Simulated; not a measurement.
# WCl2, a composed functional: a self-consistent calculation at fixed positions

Program: an electronic-structure code (development build), plane waves with its own PAW datasets. The cell is a known structure type with other elements put in, at an estimated volume. It was generated, and needn't be a real material.

## Input

Lengths are in Å, energies in eV and positions fractional. Keys for the starting density, mixing and convergence are left out.

```yaml
crystal:
  lattice:
    - [1.82357331, 3.15852004, 0.0]
    - [-1.82357331, 3.15852004, 0.0]
    - [0.0, 0.0, 5.90635163]
  atoms:
    - { symbol: W, position: [0.0, 0.0, 0.0], spin: 1.0 }
    - { symbol: Cl, position: [0.3333, 0.3334, 0.25] }
    - { symbol: Cl, position: [0.6667, 0.6666, 0.75] }
kpoints:
  mp_grid: { grid: [6, 6, 3], shift: [0, 0, 0] }
magnetization:
  spin_polarized: true
scf:
  occupations: { method: fermi_dirac }
hamiltonian:
  pseudopotentials: { kind: paw }
  xc: { exchange: pbesol, correlation: pbesol, exx: { coeff: 0.403 } }
basis:
  ecutwfc: 420
```

## Result

- Free energy: -12452.7896 eV per cell, -4150.9299 eV per atom (its zero depends on the PAW datasets)
- Energy extrapolated to zero smearing: -12452.7891 eV per cell
- Valence electrons: 28
- k-points at the start of the run: 34
- Spin: collinear
- Total spin moment of the cell: about 0.0 μB

Electrons near each atom are the smooth valence density's integral over a sphere (radii in Å: W 1.40, Cl 1.28). The spheres may overlap, only waves up to 11 Å⁻¹ are summed, and the values aren't ionic charges. The spin moments are the program's own, from other spheres that don't overlap.

| Atom | Electrons | Spin moment, μB |
|---|---|---|
| W 1 | 12.15 | 0.07 |
| Cl 2 | 6.29 | -0.01 |
| Cl 3 | 6.29 | -0.01 |

Long-wave Fourier components of the smooth valence density, as its integral over the cell times exp(-iG·r), in electrons:

| h k l | d, Å | Re | Im |
|---|---|---|---|
| 0 0 1 | 5.906 | 11.6 | 0.00 |
| 0 1 0 | 3.159 | 4.00 | 0.00 |
| 1 0 0 | 3.159 | 3.98 | 0.00 |
| 1 1 0 | 3.159 | 3.98 | 0.00 |
| 0 0 2 | 2.953 | 0.48 | 0.00 |
| 0 1 1 | 2.785 | 1.39 | 0.00 |
| 0 1 -1 | 2.785 | 12.0 | 0.00 |
| 1 0 1 | 2.785 | 1.34 | 0.00 |
| 1 0 -1 | 2.785 | 12.0 | 0.00 |
| 1 1 1 | 2.785 | 12.0 | 0.00 |
| 1 1 -1 | 2.785 | 1.34 | 0.00 |
| 0 1 2 | 2.157 | 6.43 | 0.00 |
| 0 1 -2 | 2.157 | 6.25 | 0.00 |
| 1 0 2 | 2.157 | 6.34 | 0.00 |

A later search on this cell and these settings reached a state 170 meV per atom lower, so the state above isn't the ground state.
